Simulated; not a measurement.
# ZnF6SnHg8Pt2, r2SCAN: a self-consistent calculation at fixed positions

Program: an electronic-structure code (development build), plane waves with its own PAW datasets. The cell is a stack of two films. It was generated, and needn't be a real material.

## Input

Lengths are in Å, energies in eV and positions fractional. Keys for the starting density, mixing and convergence are left out.

```yaml
crystal:
  lattice:
    - [5.335781, -0.177167, -0.032532]
    - [-2.051054, -4.909003, -0.085489]
    - [-0.083857, 0.272789, 14.606037]
  atoms:
    - { symbol: Zn, position: [0.883613, 0.302253, 0.240871] }
    - { symbol: F, position: [0.003611, 0.914, 0.084057] }
    - { symbol: F, position: [0.524367, 0.961376, 0.147879] }
    - { symbol: F, position: [0.177056, 0.071447, 0.265864] }
    - { symbol: F, position: [0.144443, 0.408267, 0.093203] }
    - { symbol: F, position: [0.627141, 0.351625, 0.03323] }
    - { symbol: F, position: [0.625455, 0.527282, 0.219473] }
    - { symbol: Sn, position: [0.585651, 0.659134, 0.090734] }
    - { symbol: Hg, position: [0.802048, 0.456469, 0.413236] }
    - { symbol: Hg, position: [0.295467, 0.954836, 0.747626] }
    - { symbol: Hg, position: [0.55141, 0.711549, 0.577845] }
    - { symbol: Hg, position: [0.053757, 0.202954, 0.917738] }
    - { symbol: Hg, position: [0.067971, 0.205489, 0.578963] }
    - { symbol: Hg, position: [0.560927, 0.709438, 0.914556] }
    - { symbol: Hg, position: [0.308806, 0.951177, 0.412995] }
    - { symbol: Hg, position: [0.804662, 0.451624, 0.747045] }
    - { symbol: Pt, position: [0.059938, 0.69952, 0.578796] }
    - { symbol: Pt, position: [0.56539, 0.203076, 0.914653] }
kpoints:
  mp_grid: { grid: [4, 4, 2], shift: [0.5, 0.0, 0.5] }
magnetization:
  spin_polarized: false
scf:
  occupations: { method: fermi_dirac }
  lower_state_search: "off"
hamiltonian:
  pseudopotentials: { kind: paw }
  xc: r2scan
basis:
  ecutwfc: 500
```

## Result

- Free energy: -149916.0198 eV per cell, -8328.6678 eV per atom (its zero depends on the PAW datasets)
- Energy extrapolated to zero smearing: -149915.9440 eV per cell
- Valence electrons: 264
- k-points at the start of the run: 16
- Spin: not polarised

Electrons near each atom are the smooth valence density's integral over a sphere (radii in Å: Zn 1.40, F 0.96, Sn 1.40, Hg 1.40, Pt 1.40). The spheres may overlap, only waves up to 11 Å⁻¹ are summed, and the values aren't ionic charges.

| Atom | Electrons |
|---|---|
| Zn 1 | 10.67 |
| F 2 | 6.65 |
| F 3 | 6.73 |
| F 4 | 6.61 |
| F 5 | 6.65 |
| F 6 | 6.91 |
| F 7 | 6.71 |
| Sn 8 | 12.59 |
| Hg 9 | 18.54 |
| Hg 10 | 18.54 |
| Hg 11 | 18.63 |
| Hg 12 | 18.59 |
| Hg 13 | 18.64 |
| Hg 14 | 18.74 |
| Hg 15 | 18.47 |
| Hg 16 | 18.52 |
| Pt 17 | 17.04 |
| Pt 18 | 17.31 |

Long-wave Fourier components of the smooth valence density, as its integral over the cell times exp(-iG·r), in electrons:

| h k l | d, Å | Re | Im |
|---|---|---|---|
| 0 0 1 | 14.597 | 0.39 | 27.1 |
| 0 0 2 | 7.299 | 26.8 | -1.95 |
| 1 0 0 | 4.990 | -3.59 | 10.7 |
| 0 1 0 | 4.972 | -6.01 | -5.42 |
| 0 0 3 | 4.866 | -8.38 | 21.5 |
| 0 1 -1 | 4.762 | 7.22 | -24.7 |
| 1 0 -1 | 4.759 | -37.0 | 18.2 |
| 1 0 1 | 4.686 | -22.1 | 18.4 |
| 0 1 1 | 4.653 | -4.13 | -17.9 |
| 1 -1 0 | 4.386 | -8.79 | -21.2 |
| 1 -1 1 | 4.214 | 24.0 | 20.2 |
| 1 -1 -1 | 4.187 | 22.5 | 26.1 |
| 0 1 -2 | 4.184 | -31.9 | -0.47 |
| 1 0 -2 | 4.169 | -1.77 | 12.9 |

This state isn't known to be the ground state.
